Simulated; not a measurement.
# Pb2SrAl2, a composed functional: a self-consistent calculation at fixed positions

Program: an electronic-structure code (development build), plane waves with its own PAW datasets. The cell is strained, with displaced atoms. It was generated, and needn't be a real material.

## Input

Lengths are in Å, energies in eV and positions fractional. Keys for the starting density, mixing and convergence are left out.

```yaml
crystal:
  lattice:
    - [0.081871, 4.314292, 0.056046]
    - [4.459558, 0.081871, -0.141382]
    - [2.448076, 2.127773, -5.460775]
  atoms:
    - { symbol: Pb, position: [0.406093, 0.438763, 0.270073] }
    - { symbol: Pb, position: [0.612822, 0.666903, 0.73659] }
    - { symbol: Sr, position: [0.910473, 0.990846, 0.02806] }
    - { symbol: Al, position: [0.761079, 0.294035, 0.521995] }
    - { symbol: Al, position: [0.273289, 0.755246, 0.44973] }
kpoints:
  mp_grid: { grid: [5, 5, 4], shift: [0.5, 0.0, 0.0] }
magnetization:
  spin_polarized: false
scf:
  occupations: { method: fermi_dirac }
  lower_state_search: "off"
hamiltonian:
  pseudopotentials: { kind: paw }
  xc: { exchange: rpbe, correlation: vwn5 }
basis:
  ecutwfc: 420
```

## Result

- Free energy: -28734.1058 eV per cell, -5746.8212 eV per atom (its zero depends on the PAW datasets)
- Energy extrapolated to zero smearing: -28734.0677 eV per cell
- Valence electrons: 44
- k-points at the start of the run: 51
- Spin: not polarised

Electrons near each atom are the smooth valence density's integral over a sphere (radii in Å: Pb 1.40, Sr 1.40, Al 1.40). The spheres may overlap, only waves up to 11 Å⁻¹ are summed, and the values aren't ionic charges.

| Atom | Electrons |
|---|---|
| Pb 1 | 12.79 |
| Pb 2 | 12.54 |
| Sr 3 | 8.25 |
| Al 4 | 2.56 |
| Al 5 | 2.83 |

Long-wave Fourier components of the smooth valence density, as its integral over the cell times exp(-iG·r), in electrons:

| h k l | d, Å | Re | Im |
|---|---|---|---|
| 0 0 1 | 5.408 | 1.39 | -1.60 |
| 0 1 1 | 4.213 | -3.42 | 3.12 |
| 1 0 0 | 4.043 | -10.3 | 4.31 |
| 0 1 0 | 4.024 | -7.95 | 5.22 |
| 1 0 1 | 3.967 | -4.71 | 3.17 |
| 1 1 1 | 3.158 | 17.1 | -3.69 |
| 1 -1 0 | 3.038 | 17.7 | 6.37 |
| 0 1 2 | 2.895 | 15.6 | -5.99 |
| 1 0 -1 | 2.804 | 12.9 | 2.44 |
| 1 1 2 | 2.758 | -0.42 | 3.40 |
| 1 0 2 | 2.729 | 16.5 | -0.35 |
| 1 -1 -1 | 2.724 | 3.29 | 2.38 |
| 0 1 -1 | 2.716 | 13.2 | -2.06 |
| 0 0 2 | 2.704 | -8.93 | -0.73 |

This state isn't known to be the ground state.
